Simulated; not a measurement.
# Se4CrSc2, LDA with spin-orbit coupling: a self-consistent calculation at fixed positions

Program: an electronic-structure code (development build), plane waves with its own PAW datasets. The cell is a known structure type with other elements put in, then strained and with its atoms displaced. It was generated, and needn't be a real material.

## Input

Lengths are in Å, energies in eV and positions fractional. Keys for the starting density, mixing and convergence are left out.

```yaml
crystal:
  lattice:
    - [-0.005347, 3.560475, -0.01289]
    - [4.089126, -1.80669, 5.620965]
    - [3.175577, 0.015677, -5.64992]
  atoms:
    - { symbol: Se, position: [0.648807, 0.284034, 0.00534] }
    - { symbol: Se, position: [0.352607, 0.741245, 0.042648] }
    - { symbol: Cr, position: [0.01911, 0.999136, 0.993615], spin: 3, spin_axis: [0.38597, 0.92188, 0.03401] }
    - { symbol: Se, position: [0.851097, 0.781801, 0.553854] }
    - { symbol: Se, position: [0.057724, 0.192949, 0.432783] }
    - { symbol: Sc, position: [0.246024, 0.531573, 0.33812] }
    - { symbol: Sc, position: [0.738315, 0.4734, 0.702504] }
kpoints:
  mp_grid: { grid: [5, 3, 3], shift: [0.5, 0.5, 0.5] }
magnetization:
  noncollinear: true
  spin_orbit: true
scf:
  occupations: { method: gaussian, width: 0.0812 }
hamiltonian:
  pseudopotentials: { kind: paw_fr }
  xc: lda
basis:
  ecutwfc: 420
```

## Result

- Free energy: -29042.6765 eV per cell, -4148.9538 eV per atom (its zero depends on the PAW datasets)
- Energy extrapolated to zero smearing: -29042.6717 eV per cell
- Valence electrons: 100
- k-points at the start of the run: 45
- Spin: spinor wavefunctions
- Total spin moment of the cell: about (1.4, 0.1, 3.6) μB

Electrons near each atom are the smooth valence density's integral over a sphere (radii in Å: Se 1.40, Cr 1.40, Sc 1.40). The spheres may overlap, only waves up to 11 Å⁻¹ are summed, and the values aren't ionic charges. The spin moments are the program's own, under a smooth weight round each atom that overlaps its neighbours', so an atom can show some of a neighbour's spin and they needn't add up to the total.

| Atom | Electrons | Spin moment (x, y, z), μB |
|---|---|---|
| Se 1 | 15.09 | 0.00, 0.00, 0.00 |
| Se 2 | 15.07 | 0.00, 0.00, 0.00 |
| Cr 3 | 13.13 | 1.10, 0.06, 2.75 |
| Se 4 | 15.22 | 0.00, 0.00, 0.01 |
| Se 5 | 15.10 | 0.00, 0.00, 0.00 |
| Sc 6 | 9.82 | 0.04, 0.00, 0.11 |
| Sc 7 | 9.62 | 0.05, 0.00, 0.13 |

Long-wave Fourier components of the smooth valence density, as its integral over the cell times exp(-iG·r), in electrons:

| h k l | d, Å | Re | Im |
|---|---|---|---|
| 0 1 0 | 6.313 | -1.82 | 1.28 |
| 0 0 1 | 5.892 | 6.29 | -3.94 |
| 0 1 -1 | 5.634 | 12.4 | -0.34 |
| 0 1 1 | 3.621 | 3.45 | -2.39 |
| 0 2 -1 | 3.442 | 10.5 | 2.56 |
| 1 -1 0 | 3.432 | 9.44 | 1.21 |
| 1 0 0 | 3.421 | 13.6 | 4.12 |
| 0 1 -2 | 3.236 | 1.33 | 0.06 |
| 0 2 0 | 3.157 | -18.5 | 0.11 |
| 1 -1 1 | 3.126 | -3.19 | -3.43 |
| 1 0 -1 | 3.113 | -0.94 | -3.82 |
| 0 0 2 | 2.946 | 36.9 | -2.07 |
| 1 -1 -1 | 2.828 | -37.0 | -10.5 |
| 1 0 1 | 2.825 | -35.1 | -4.19 |

This state isn't known to be the ground state.
